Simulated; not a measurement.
# YNaS2, r2SCAN: a self-consistent calculation at fixed positions

Program: an electronic-structure code (development build), plane waves with its own PAW datasets. The cell is strained, with displaced atoms. It was generated, and needn't be a real material.

## Input

Lengths are in Å, energies in eV and positions fractional. Keys for the starting density, mixing and convergence are left out.

```yaml
crystal:
  lattice:
    - [3.972909, 0.045413, -0.007435]
    - [-1.947125, 3.43603, -0.043187]
    - [-1.985777, 1.039643, 6.418801]
  atoms:
    - { symbol: "Y", position: [0.497161, 0.439623, 0.506792] }
    - { symbol: Na, position: [0.049891, 0.09634, 0.96077] }
    - { symbol: S, position: [0.320337, 0.78453, 0.771002] }
    - { symbol: S, position: [0.740871, 0.250101, 0.251201] }
kpoints:
  mp_grid: { grid: [5, 5, 3], shift: [0.0, 0.5, 0.0] }
magnetization:
  spin_polarized: false
scf:
  occupations: { method: fermi_dirac }
  lower_state_search: "off"
hamiltonian:
  pseudopotentials: { kind: paw }
  xc: r2scan
basis:
  ecutwfc: 500
```

## Result

- Free energy: -7167.8632 eV per cell, -1791.9658 eV per atom (its zero depends on the PAW datasets)
- Energy extrapolated to zero smearing: -7167.8632 eV per cell
- Valence electrons: 32
- k-points at the start of the run: 38
- Spin: not polarised

Electrons near each atom are the smooth valence density's integral over a sphere (radii in Å: Y 1.40, Na 1.40, S 1.32). The spheres may overlap, only waves up to 11 Å⁻¹ are summed, and the values aren't ionic charges.

| Atom | Electrons |
|---|---|
| Y 1 | 8.76 |
| Na 2 | 8.43 |
| S 3 | 5.44 |
| S 4 | 5.38 |

Long-wave Fourier components of the smooth valence density, as the integral over the cell of the density times exp(-iG·r), in electrons:

| h k l | d, Å | Re | Im |
|---|---|---|---|
| 0 0 1 | 6.429 | -0.29 | 2.31 |
| 0 1 0 | 3.419 | 0.98 | -6.27 |
| 1 0 0 | 3.413 | -0.90 | -1.97 |
| 1 -1 -1 | 3.353 | 1.97 | 2.16 |
| 1 0 -1 | 3.290 | 5.46 | -2.57 |
| 1 -1 0 | 3.227 | 5.80 | 0.47 |
| 0 1 1 | 3.226 | 5.81 | 0.57 |
| 0 0 2 | 3.214 | 5.66 | 3.62 |
| 0 1 -1 | 2.847 | 13.6 | -3.11 |
| 1 0 1 | 2.799 | 15.7 | -1.76 |
| 1 -1 -2 | 2.771 | 15.5 | -2.28 |
| 1 0 -2 | 2.605 | 0.58 | -5.01 |
| 1 -1 1 | 2.569 | 0.69 | 5.01 |
| 0 1 2 | 2.540 | 1.32 | -1.79 |

This state isn't known to be the ground state.
